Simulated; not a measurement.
# Se6Nd2Ba2Au2, r2SCAN: a self-consistent calculation at fixed positions

Program: an electronic-structure code (development build), plane waves with its own PAW datasets. The cell is a known structure type with other elements put in, then strained and with its atoms displaced. It was generated, and needn't be a real material.

## Input

Lengths are in Å, energies in eV and positions fractional. Keys for the starting density, mixing and convergence are left out.

```yaml
crystal:
  lattice:
    - [4.086031, -0.04381, 0.023572]
    - [2.116012, -6.817472, 0.301938]
    - [-0.059641, 0.440602, -10.779948]
  atoms:
    - { symbol: Se, position: [0.361345, 0.278935, 0.955421] }
    - { symbol: Se, position: [0.639361, 0.702319, 0.443897] }
    - { symbol: Se, position: [0.641234, 0.718442, 0.053842] }
    - { symbol: Se, position: [0.389469, 0.265857, 0.55458] }
    - { symbol: Nd, position: [0.998002, 0.010172, 0.99974] }
    - { symbol: Nd, position: [0.991487, 0.019191, 0.495264] }
    - { symbol: Ba, position: [0.752833, 0.493692, 0.746035] }
    - { symbol: Ba, position: [0.260953, 0.527554, 0.254269] }
    - { symbol: Se, position: [0.094959, 0.824394, 0.767878] }
    - { symbol: Se, position: [0.952842, 0.150569, 0.256158] }
    - { symbol: Au, position: [0.463874, 0.074384, 0.754913] }
    - { symbol: Au, position: [0.518095, 0.956821, 0.261399] }
kpoints:
  mp_grid: { grid: [5, 3, 2], shift: [0.5, 0.0, 0.5] }
magnetization:
  spin_polarized: false
scf:
  occupations: { method: fermi_dirac }
  lower_state_search: standard
hamiltonian:
  pseudopotentials: { kind: paw }
  xc: r2scan
basis:
  ecutwfc: 500
```

## Result

- Free energy: -85828.2050 eV per cell, -7152.3504 eV per atom (its zero depends on the PAW datasets)
- Energy extrapolated to zero smearing: -85827.8442 eV per cell
- Valence electrons: 182
- k-points at the start of the run: 15
- Spin: not polarised

Electrons near each atom are the smooth valence density's integral over a sphere (radii in Å: Se 1.40, Nd 1.40, Ba 1.40, Au 1.40). The spheres may overlap, only waves up to 11 Å⁻¹ are summed, and the values aren't ionic charges.

| Atom | Electrons |
|---|---|
| Se 1 | 15.25 |
| Se 2 | 15.16 |
| Se 3 | 15.14 |
| Se 4 | 15.30 |
| Nd 5 | 11.59 |
| Nd 6 | 11.63 |
| Ba 7 | 7.40 |
| Ba 8 | 7.40 |
| Se 9 | 15.25 |
| Se 10 | 15.45 |
| Au 11 | 17.98 |
| Au 12 | 18.11 |

Long-wave Fourier components of the smooth valence density, as its integral over the cell times exp(-iG·r), in electrons:

| h k l | d, Å | Re | Im |
|---|---|---|---|
| 0 0 1 | 10.751 | 0.33 | -1.41 |
| 0 1 0 | 6.777 | 43.5 | -3.59 |
| 0 1 -1 | 5.961 | -6.91 | 4.52 |
| 0 1 1 | 5.529 | 7.28 | -0.04 |
| 0 0 2 | 5.375 | -7.52 | 7.12 |
| 0 1 -2 | 4.393 | -15.7 | -6.06 |
| 0 1 2 | 4.051 | -22.8 | 2.04 |
| 1 1 0 | 3.934 | -18.2 | -1.70 |
| 1 0 0 | 3.889 | -22.3 | -2.63 |
| 1 1 -1 | 3.735 | 21.7 | 1.32 |
| 1 0 1 | 3.674 | 20.1 | -4.22 |
| 1 1 1 | 3.655 | -23.1 | 1.89 |
| 1 0 -1 | 3.640 | -14.8 | -1.68 |
| 0 0 3 | 3.584 | 2.09 | -1.86 |

This state isn't known to be the ground state.
